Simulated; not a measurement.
# MoO6CoSr2, PBE: a self-consistent calculation at fixed positions

Program: an electronic-structure code (development build), plane waves with its own PAW datasets. The cell is strained, with displaced atoms. It was generated, and needn't be a real material.

## Input

Lengths are in Å, energies in eV and positions fractional. Keys for the starting density, mixing and convergence are left out.

```yaml
crystal:
  lattice:
    - [0.007712, 3.987657, 3.956333]
    - [3.927815, 0.028181, 3.935864]
    - [4.006685, 4.046057, -0.050688]
  atoms:
    - { symbol: Mo, position: [0.959967, 0.96442, 0.023885] }
    - { symbol: O, position: [0.766033, 0.180214, 0.330009] }
    - { symbol: O, position: [0.246666, 0.748382, 0.267945] }
    - { symbol: O, position: [0.208491, 0.694654, 0.789102] }
    - { symbol: O, position: [0.712376, 0.268376, 0.754413] }
    - { symbol: O, position: [0.247367, 0.238684, 0.780873] }
    - { symbol: O, position: [0.720964, 0.709272, 0.271288] }
    - { symbol: Co, position: [0.504986, 0.500793, 0.506598] }
    - { symbol: Sr, position: [0.268216, 0.269224, 0.217656] }
    - { symbol: Sr, position: [0.748147, 0.756059, 0.763069] }
kpoints:
  mp_grid: { grid: [4, 4, 4], shift: [0.5, 0.5, 0.0] }
magnetization:
  spin_polarized: false
scf:
  occupations: { method: fermi_dirac }
  lower_state_search: "off"
hamiltonian:
  pseudopotentials: { kind: paw }
  xc: pbe
basis:
  ecutwfc: 420
```

## Result

- Free energy: -20579.4144 eV per cell, -2057.9414 eV per atom (its zero depends on the PAW datasets)
- Energy extrapolated to zero smearing: -20579.3269 eV per cell
- Valence electrons: 87
- k-points at the start of the run: 32
- Spin: not polarised

Electrons near each atom are the smooth valence density's integral over a sphere (radii in Å: Mo 1.40, O 0.95, Co 1.39, Sr 1.40). The spheres may overlap, only waves up to 11 Å⁻¹ are summed, and the values aren't ionic charges.

| Atom | Electrons |
|---|---|
| Mo 1 | 12.80 |
| O 2 | 5.63 |
| O 3 | 5.62 |
| O 4 | 5.70 |
| O 5 | 5.68 |
| O 6 | 5.58 |
| O 7 | 5.79 |
| Co 8 | 18.02 |
| Sr 9 | 8.07 |
| Sr 10 | 8.08 |

Long-wave Fourier components of the smooth valence density, as the integral over the cell of the density times exp(-iG·r), in electrons:

| h k l | d, Å | Re | Im |
|---|---|---|---|
| 0 0 1 | 4.667 | -3.74 | -0.32 |
| 1 1 1 | 4.588 | -11.2 | 3.77 |
| 1 0 0 | 4.577 | -5.47 | 2.87 |
| 0 1 0 | 4.545 | -6.21 | 2.38 |
| 1 0 1 | 4.002 | 20.5 | -4.29 |
| 1 1 0 | 3.971 | 19.8 | 8.28 |
| 0 1 1 | 3.962 | 21.3 | -1.17 |
| 1 1 2 | 2.847 | 19.7 | 1.96 |
| 1 0 -1 | 2.830 | 19.4 | -2.43 |
| 0 1 -1 | 2.829 | 16.4 | 4.82 |
| 2 1 1 | 2.809 | 17.5 | 0.13 |
| 1 -1 0 | 2.786 | 19.6 | 0.63 |
| 1 2 1 | 2.780 | 19.4 | -5.08 |
| 1 0 2 | 2.433 | -6.61 | 2.57 |

This state isn't known to be the ground state. Spin polarisation was switched off, and a magnetic state may lie much lower.
